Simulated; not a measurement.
# SrCoO3, HSE06: a self-consistent calculation at fixed positions

Program: an electronic-structure code (development build), plane waves with its own PAW datasets. The cell matches entry 1551939 of the Crystallography Open Database, at 1.043 times its volume per atom.

## Input

Lengths are in Å, energies in eV and positions fractional. Keys for the starting density, mixing and convergence are left out.

```yaml
crystal:
  lattice:
    - [3.88283871, 0.0, 0.0]
    - [0.0, 3.88283871, 0.0]
    - [0.0, 0.0, 3.88283871]
  atoms:
    - { symbol: Sr, position: [0.0, 0.0, 0.0] }
    - { symbol: Co, position: [0.5, 0.5, 0.5], spin: 3.0 }
    - { symbol: O, position: [0.5, 0.5, 0.0] }
    - { symbol: O, position: [0.0, 0.5, 0.5] }
    - { symbol: O, position: [0.5, 0.0, 0.5] }
kpoints:
  mp_grid: { grid: [3, 3, 3], shift: [0, 0, 0] }
magnetization:
  spin_polarized: true
scf:
  occupations: { method: fermi_dirac }
hamiltonian:
  pseudopotentials: { kind: paw }
  xc: hse06
basis:
  ecutwfc: 420
```

## Result

The hybrid ran on the mesh above. Its free energy and density were then corrected to a 5×5×5 mesh, by adding the change that a PBE run showed between the two meshes.

- Free energy: -10373.4889 eV per cell, -2074.6978 eV per atom (its zero depends on the PAW datasets)
- Valence electrons: 45
- Spin: collinear
- Total spin moment of the cell: about 2.9 μB

Electrons near each atom are the smooth valence density's integral over a sphere (radii in Å: Sr 1.40, Co 1.39, O 0.95). The spheres may overlap, only waves up to 11 Å⁻¹ are summed, and the values aren't ionic charges. The spin moments are the program's own, from other spheres that don't overlap.

| Atom | Electrons | Spin moment, μB |
|---|---|---|
| Sr 1 | 8.02 | 0.00 |
| Co 2 | 17.29 | 2.67 |
| O 3 | 5.67 | 0.03 |
| O 4 | 5.67 | 0.03 |
| O 5 | 5.67 | 0.03 |

Long-wave Fourier components of the smooth valence density, as its integral over the cell times exp(-iG·r), in electrons:

| h k l | d, Å | Re | Im |
|---|---|---|---|
| 0 0 1 | 3.883 | -12.7 | 0.00 |
| 0 1 0 | 3.883 | -12.7 | 0.00 |
| 1 0 0 | 3.883 | -12.7 | 0.00 |
| 0 1 1 | 2.746 | 11.5 | 0.00 |
| 0 1 -1 | 2.746 | 11.6 | 0.00 |
| 1 0 1 | 2.746 | 11.6 | 0.00 |
| 1 0 -1 | 2.746 | 11.5 | 0.00 |
| 1 1 0 | 2.746 | 11.6 | 0.00 |
| 1 -1 0 | 2.746 | 11.5 | 0.00 |
| 1 1 1 | 2.242 | 3.11 | 0.00 |
| 1 1 -1 | 2.242 | 3.11 | 0.00 |
| 1 -1 1 | 2.242 | 3.11 | 0.00 |
| 1 -1 -1 | 2.242 | 3.17 | 0.00 |
| 0 0 2 | 1.941 | 19.9 | 0.00 |

This state isn't known to be the ground state. A hybrid can settle in a wrong state on a partly filled d or f shell, so these values are doubtful.
